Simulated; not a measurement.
# Si2Cd8P6, a composed functional: a self-consistent calculation at fixed positions

Program: an electronic-structure code (development build), plane waves with its own PAW datasets. The cell is a slab in vacuum. It was generated, and needn't be a real material.

## Input

Lengths are in Å, energies in eV and positions fractional. Keys for the starting density, mixing and convergence are left out.

```yaml
crystal:
  lattice:
    - [4.375857, 0.0, 0.0]
    - [-0.004603, 10.915389, 0.0]
    - [0.0, 0.0, 17.72605]
  atoms:
    - { symbol: Si, position: [0.341372, 0.470511, 0.059709] }
    - { symbol: Si, position: [0.930834, 0.400516, 0.275971] }
    - { symbol: Cd, position: [0.904609, 0.240632, 0.107997] }
    - { symbol: Cd, position: [0.401271, 0.174766, 0.314741] }
    - { symbol: Cd, position: [0.835029, 0.707061, 0.026083] }
    - { symbol: Cd, position: [0.392354, 0.627675, 0.234564] }
    - { symbol: Cd, position: [0.871339, 0.839268, 0.194045] }
    - { symbol: Cd, position: [0.442915, 0.758696, 0.413759] }
    - { symbol: Cd, position: [0.395317, 0.04455, 0.14473] }
    - { symbol: Cd, position: [0.872459, 0.973345, 0.366176] }
    - { symbol: P, position: [0.95363, 0.604307, 0.159478] }
    - { symbol: P, position: [0.35719, 0.516925, 0.365675] }
    - { symbol: P, position: [0.404561, 0.26758, 0.183131] }
    - { symbol: P, position: [0.916261, 0.203186, 0.395084] }
    - { symbol: P, position: [0.839515, 0.976922, 0.067409] }
    - { symbol: P, position: [0.413356, 0.906186, 0.284275] }
kpoints:
  mp_grid: { grid: [4, 2, 1], shift: [0.5, 0.0, 0.0] }
magnetization:
  spin_polarized: false
scf:
  occupations: { method: fermi_dirac, width: 0.0184 }
  lower_state_search: "off"
hamiltonian:
  pseudopotentials: { kind: paw }
  xc: { exchange: r2scan, correlation: pbesol }
basis:
  ecutwfc: 500
```

## Result

- Free energy: -72058.4740 eV per cell, -4503.6546 eV per atom (its zero depends on the PAW datasets)
- Energy extrapolated to zero smearing: -72058.4663 eV per cell
- Valence electrons: 198
- k-points at the start of the run: 4
- Spin: not polarised

Electrons near each atom are the smooth valence density's integral over a sphere (radii in Å: Si 1.40, Cd 1.40, P 1.39). The spheres may overlap, only waves up to 11 Å⁻¹ are summed, and the values aren't ionic charges.

| Atom | Electrons |
|---|---|
| Si 1 | 2.59 |
| Si 2 | 2.63 |
| Cd 3 | 18.66 |
| Cd 4 | 18.75 |
| Cd 5 | 18.53 |
| Cd 6 | 18.79 |
| Cd 7 | 18.69 |
| Cd 8 | 18.54 |
| Cd 9 | 18.79 |
| Cd 10 | 18.70 |
| P 11 | 4.49 |
| P 12 | 4.11 |
| P 13 | 4.50 |
| P 14 | 4.27 |
| P 15 | 4.30 |
| P 16 | 4.43 |

Long-wave Fourier components of the smooth valence density, as its integral over the cell times exp(-iG·r), in electrons:

| h k l | d, Å | Re | Im |
|---|---|---|---|
| 0 0 1 | 17.726 | 21.6 | -139 |
| 0 1 0 | 10.915 | 34.8 | 24.0 |
| 0 1 1 | 9.294 | 1.74 | -30.5 |
| 0 1 -1 | 9.294 | -15.6 | 26.5 |
| 0 0 2 | 8.863 | -28.0 | -10.8 |
| 0 1 2 | 6.880 | -18.1 | 13.3 |
| 0 1 -2 | 6.880 | 0.80 | 4.34 |
| 0 0 3 | 5.909 | 6.22 | -33.5 |
| 0 2 0 | 5.458 | -30.2 | -26.2 |
| 0 2 1 | 5.216 | -27.3 | 1.60 |
| 0 2 -1 | 5.216 | 8.26 | -23.1 |
| 0 1 3 | 5.196 | -7.46 | -19.4 |
| 0 1 -3 | 5.196 | 4.90 | 19.8 |
| 0 2 2 | 4.647 | -18.9 | 9.88 |

This state isn't known to be the ground state.
